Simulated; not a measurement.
# Ca2Au2Ge2, PBE: a self-consistent calculation at fixed positions

Program: an electronic-structure code (development build), plane waves with its own PAW datasets. The cell is a crystal's, with a point defect. It was generated, and needn't be a real material.

## Input

Lengths are in Å, energies in eV and positions fractional. Keys for the starting density, mixing and convergence are left out.

```yaml
crystal:
  lattice:
    - [-2.231777, 3.60989, 3.849673]
    - [4.44318, -0.008132, -0.004148]
    - [2.218467, 3.635923, -3.882508]
  atoms:
    - { symbol: Ca, position: [0.6355, 0.590279, 0.416284] }
    - { symbol: Ca, position: [0.256373, 0.670508, 0.83899] }
    - { symbol: Au, position: [0.638303, 0.282251, 0.984897] }
    - { symbol: Ge, position: [0.993969, 0.293058, 0.372989] }
    - { symbol: Ge, position: [0.213472, 0.954317, 0.18093] }
    - { symbol: Au, position: [0.793006, 0.984427, 0.761266] }
kpoints:
  mp_grid: { grid: [4, 5, 4], shift: [0.5, 0.0, 0.0] }
magnetization:
  spin_polarized: false
scf:
  occupations: { method: cold, width: 0.0384 }
  lower_state_search: "off"
hamiltonian:
  pseudopotentials: { kind: paw }
  xc: pbe
basis:
  ecutwfc: 420
```

## Result

- Free energy: -38525.0785 eV per cell, -6420.8464 eV per atom (its zero depends on the PAW datasets)
- Energy extrapolated to zero smearing: -38525.0784 eV per cell
- Valence electrons: 86
- k-points at the start of the run: 40
- Spin: not polarised

Electrons near each atom are the smooth valence density's integral over a sphere (radii in Å: Ca 1.40, Au 1.40, Ge 1.40). The spheres may overlap, only waves up to 11 Å⁻¹ are summed, and the values aren't ionic charges.

| Atom | Electrons |
|---|---|
| Ca 1 | 8.53 |
| Ca 2 | 8.53 |
| Au 3 | 18.04 |
| Ge 4 | 13.09 |
| Ge 5 | 12.97 |
| Au 6 | 18.06 |

Long-wave Fourier components of the smooth valence density, as its integral over the cell times exp(-iG·r), in electrons:

| h k l | d, Å | Re | Im |
|---|---|---|---|
| 0 0 1 | 5.309 | 11.2 | 0.60 |
| 1 0 0 | 5.262 | 3.26 | 14.5 |
| 1 0 -1 | 3.864 | 4.03 | 4.12 |
| 1 -1 -1 | 3.855 | 3.47 | -17.5 |
| 0 1 0 | 3.849 | 9.84 | -10.3 |
| 1 -1 0 | 3.794 | -6.86 | 3.09 |
| 0 1 1 | 3.781 | -0.16 | 1.41 |
| 1 0 1 | 3.623 | -26.5 | -6.33 |
| 0 1 -1 | 2.711 | 12.8 | -7.25 |
| 1 -1 -2 | 2.711 | 11.0 | -11.4 |
| 2 -1 -1 | 2.703 | 14.5 | -13.8 |
| 1 1 0 | 2.694 | 18.7 | -4.05 |
| 0 0 2 | 2.655 | -5.85 | 14.4 |
| 1 -1 1 | 2.648 | -24.5 | -15.1 |

This state isn't known to be the ground state.
